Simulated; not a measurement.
# Sr2Ag2As2, a composed functional: a self-consistent calculation at fixed positions

Program: an electronic-structure code (development build), plane waves with its own PAW datasets. The cell is disordered. It was generated, and needn't be a real material.

## Input

Lengths are in Å, energies in eV and positions fractional. Keys for the starting density, mixing and convergence are left out.

```yaml
crystal:
  lattice:
    - [5.834346, -0.332877, 0.5577]
    - [1.061619, 6.147172, 0.191741]
    - [0.253183, 0.641622, 4.61552]
  atoms:
    - { symbol: Sr, position: [0.559003, 0.92349, 0.736581] }
    - { symbol: Sr, position: [0.588408, 0.37697, 0.099237] }
    - { symbol: Ag, position: [0.90111, 0.733839, 0.226435] }
    - { symbol: Ag, position: [0.030769, 0.106273, 0.805528] }
    - { symbol: As, position: [0.250908, 0.486527, 0.635317] }
    - { symbol: As, position: [0.082304, 0.313645, 0.250394] }
kpoints:
  mp_grid: { grid: [3, 3, 4], shift: [0.0, 0.0, 0.5] }
magnetization:
  spin_polarized: false
scf:
  occupations: { method: fermi_dirac, width: 0.1385 }
  lower_state_search: "off"
hamiltonian:
  pseudopotentials: { kind: paw }
  xc: { exchange: r2scan, correlation: pbesol }
basis:
  ecutwfc: 500
```

## Result

- Free energy: -32089.6184 eV per cell, -5348.2697 eV per atom (its zero depends on the PAW datasets)
- Energy extrapolated to zero smearing: -32089.5466 eV per cell
- Valence electrons: 88
- k-points at the start of the run: 18
- Spin: not polarised

Electrons near each atom are the smooth valence density's integral over a sphere (radii in Å: Sr 1.40, Ag 1.40, As 1.40). The spheres may overlap, only waves up to 11 Å⁻¹ are summed, and the values aren't ionic charges.

| Atom | Electrons |
|---|---|
| Sr 1 | 8.00 |
| Sr 2 | 8.11 |
| Ag 3 | 18.03 |
| Ag 4 | 18.12 |
| As 5 | 14.00 |
| As 6 | 14.09 |

Long-wave Fourier components of the smooth valence density, as the integral over the cell of the density times exp(-iG·r), in electrons:

| h k l | d, Å | Re | Im |
|---|---|---|---|
| 0 1 0 | 6.118 | -5.71 | -8.97 |
| 1 0 0 | 5.787 | 28.2 | -6.46 |
| 0 0 1 | 4.560 | 4.31 | -1.28 |
| 1 1 0 | 4.416 | -10.9 | 5.46 |
| 1 -1 0 | 4.020 | 20.9 | 16.0 |
| 0 1 1 | 3.977 | 15.6 | 12.1 |
| 1 0 1 | 3.816 | 17.0 | -0.50 |
| 1 1 1 | 3.569 | 13.5 | 9.33 |
| 0 1 -1 | 3.402 | -0.38 | -17.9 |
| 1 0 -1 | 3.386 | -9.85 | 19.7 |
| 0 2 0 | 3.059 | -3.84 | 2.74 |
| 1 -1 -1 | 3.047 | 25.5 | -10.4 |
| 1 -1 1 | 2.984 | -14.4 | -10.1 |
| 2 0 0 | 2.893 | 15.6 | -7.96 |

This state isn't known to be the ground state.
